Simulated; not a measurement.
# Sr5Cd2Sb4O2, r2SCAN: a self-consistent calculation at fixed positions

Program: an electronic-structure code (development build), plane waves with its own PAW datasets. The cell is a known structure type with other elements put in, then strained and with its atoms displaced. It was generated, and needn't be a real material.

## Input

Lengths are in Å, energies in eV and positions fractional. Keys for the starting density, mixing and convergence are left out.

```yaml
crystal:
  lattice:
    - [-0.104952, 5.013839, -0.020378]
    - [8.758358, -2.690578, 0.150853]
    - [-0.547977, 2.551552, -8.728971]
  atoms:
    - { symbol: Sr, position: [0.013558, 0.356867, 0.292468] }
    - { symbol: Sr, position: [0.985288, 0.64764, 0.703116] }
    - { symbol: Sr, position: [0.296642, 0.964538, 0.343782] }
    - { symbol: Sr, position: [0.69305, 0.063619, 0.648633] }
    - { symbol: Sr, position: [0.000451, 0.00219, 0.994045] }
    - { symbol: Cd, position: [0.25981, 0.400583, 0.876824] }
    - { symbol: Cd, position: [0.739144, 0.603922, 0.139367] }
    - { symbol: Sb, position: [0.362716, 0.724601, 0.984609] }
    - { symbol: Sb, position: [0.634732, 0.272078, 0.997225] }
    - { symbol: Sb, position: [0.408657, 0.365414, 0.573391] }
    - { symbol: Sb, position: [0.586702, 0.651965, 0.429965] }
    - { symbol: O, position: [0.108224, 0.938807, 0.700157] }
    - { symbol: O, position: [0.882167, 0.058616, 0.314827] }
kpoints:
  mp_grid: { grid: [4, 2, 2], shift: [0.0, 0.0, 0.5] }
magnetization:
  spin_polarized: false
scf:
  occupations: { method: fermi_dirac, width: 0.0822 }
  lower_state_search: "off"
hamiltonian:
  pseudopotentials: { kind: paw }
  xc: r2scan
basis:
  ecutwfc: 500
```

## Result

- Free energy: -61458.4853 eV per cell, -4727.5758 eV per atom (its zero depends on the PAW datasets)
- Energy extrapolated to zero smearing: -61458.4791 eV per cell
- Valence electrons: 162
- k-points at the start of the run: 8
- Spin: not polarised

Electrons near each atom are the smooth valence density's integral over a sphere (radii in Å: Sr 1.40, Cd 1.40, Sb 1.40, O 0.95). The spheres may overlap, only waves up to 11 Å⁻¹ are summed, and the values aren't ionic charges.

| Atom | Electrons |
|---|---|
| Sr 1 | 7.98 |
| Sr 2 | 8.00 |
| Sr 3 | 7.95 |
| Sr 4 | 7.94 |
| Sr 5 | 8.00 |
| Cd 6 | 18.78 |
| Cd 7 | 18.78 |
| Sb 8 | 13.18 |
| Sb 9 | 13.19 |
| Sb 10 | 13.21 |
| Sb 11 | 13.23 |
| O 12 | 5.55 |
| O 13 | 5.55 |

Long-wave Fourier components of the smooth valence density, as its integral over the cell times exp(-iG·r), in electrons:

| h k l | d, Å | Re | Im |
|---|---|---|---|
| 0 0 1 | 8.710 | 18.0 | 0.80 |
| 0 1 0 | 8.678 | -26.0 | 0.00 |
| 0 1 -1 | 6.383 | -22.2 | -0.80 |
| 0 1 1 | 5.936 | 0.79 | -0.79 |
| 1 -1 1 | 4.722 | -13.7 | -1.79 |
| 1 -1 0 | 4.655 | 25.0 | 1.02 |
| 1 0 0 | 4.608 | -13.2 | -0.30 |
| 1 0 1 | 4.578 | 29.0 | -2.30 |
| 0 0 2 | 4.355 | 17.3 | 3.31 |
| 0 2 0 | 4.339 | 3.65 | -1.96 |
| 0 1 -2 | 4.011 | -16.3 | -3.08 |
| 0 2 -1 | 4.002 | 9.50 | 2.62 |
| 1 -2 1 | 3.820 | 5.57 | 0.34 |
| 0 1 2 | 3.784 | -0.88 | -0.13 |

This state isn't known to be the ground state.
